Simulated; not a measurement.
# Cs2Sb2O4, PBE: a self-consistent calculation at fixed positions

Program: an electronic-structure code (development build), plane waves with its own PAW datasets. The cell matches entry 2007633 of the Crystallography Open Database, at 1.006 times its volume per atom.

## Input

Lengths are in Å, energies in eV and positions fractional. Keys for the starting density, mixing and convergence are left out.

```yaml
crystal:
  lattice:
    - [4.059475, 4.896241, 0.0]
    - [4.059475, -4.896241, 0.0]
    - [2.952786, 0.0, -4.743849]
  atoms:
    - { symbol: Cs, position: [0.64782, 0.35218, 0.75] }
    - { symbol: Cs, position: [0.35218, 0.64782, 0.25] }
    - { symbol: Sb, position: [0.08025, 0.91975, 0.75] }
    - { symbol: Sb, position: [0.91975, 0.08025, 0.25] }
    - { symbol: O, position: [0.7868, 0.8742, 0.7015] }
    - { symbol: O, position: [0.1258, 0.2132, 0.7985] }
    - { symbol: O, position: [0.2132, 0.1258, 0.2985] }
    - { symbol: O, position: [0.8742, 0.7868, 0.2015] }
kpoints:
  mp_grid: { grid: [3, 3, 4], shift: [0.5, 0.5, 0.5] }
magnetization:
  spin_polarized: false
scf:
  occupations: { method: fermi_dirac }
  lower_state_search: "off"
hamiltonian:
  pseudopotentials: { kind: paw }
  xc: pbe
basis:
  ecutwfc: 420
```

## Result

- Free energy: -26582.0995 eV per cell, -3322.7624 eV per atom (its zero depends on the PAW datasets)
- Energy extrapolated to zero smearing: -26582.0995 eV per cell
- Valence electrons: 72
- k-points at the start of the run: 12
- Spin: not polarised

Electrons near each atom are the smooth valence density's integral over a sphere (radii in Å: Cs 1.40, Sb 1.40, O 0.95). The spheres may overlap, only waves up to 11 Å⁻¹ are summed, and the values aren't ionic charges.

| Atom | Electrons |
|---|---|
| Cs 1 | 6.71 |
| Cs 2 | 6.71 |
| Sb 3 | 13.48 |
| Sb 4 | 13.48 |
| O 5 | 5.70 |
| O 6 | 5.70 |
| O 7 | 5.70 |
| O 8 | 5.70 |

Long-wave Fourier components of the smooth valence density, as the integral over the cell of the density times exp(-iG·r), in electrons:

| h k l | d, Å | Re | Im |
|---|---|---|---|
| 0 1 0 | 5.636 | 24.7 | 0.00 |
| 1 0 0 | 5.636 | 24.7 | 0.00 |
| 1 -1 0 | 4.896 | 27.9 | 0.00 |
| 0 1 1 | 4.790 | -1.15 | 0.00 |
| 1 0 1 | 4.790 | 1.15 | 0.00 |
| 1 1 0 | 3.446 | 16.7 | 0.00 |
| 1 -1 1 | 3.407 | 13.9 | 0.00 |
| 1 -1 -1 | 3.407 | -13.9 | 0.00 |
| 0 2 1 | 3.076 | -28.7 | 0.00 |
| 2 0 1 | 3.076 | 28.7 | 0.00 |
| 0 1 -1 | 3.040 | 0.31 | 0.00 |
| 1 0 -1 | 3.040 | -0.31 | 0.00 |
| 1 -2 0 | 2.950 | 11.9 | 0.00 |
| 2 -1 0 | 2.950 | 11.9 | 0.00 |

This state isn't known to be the ground state.
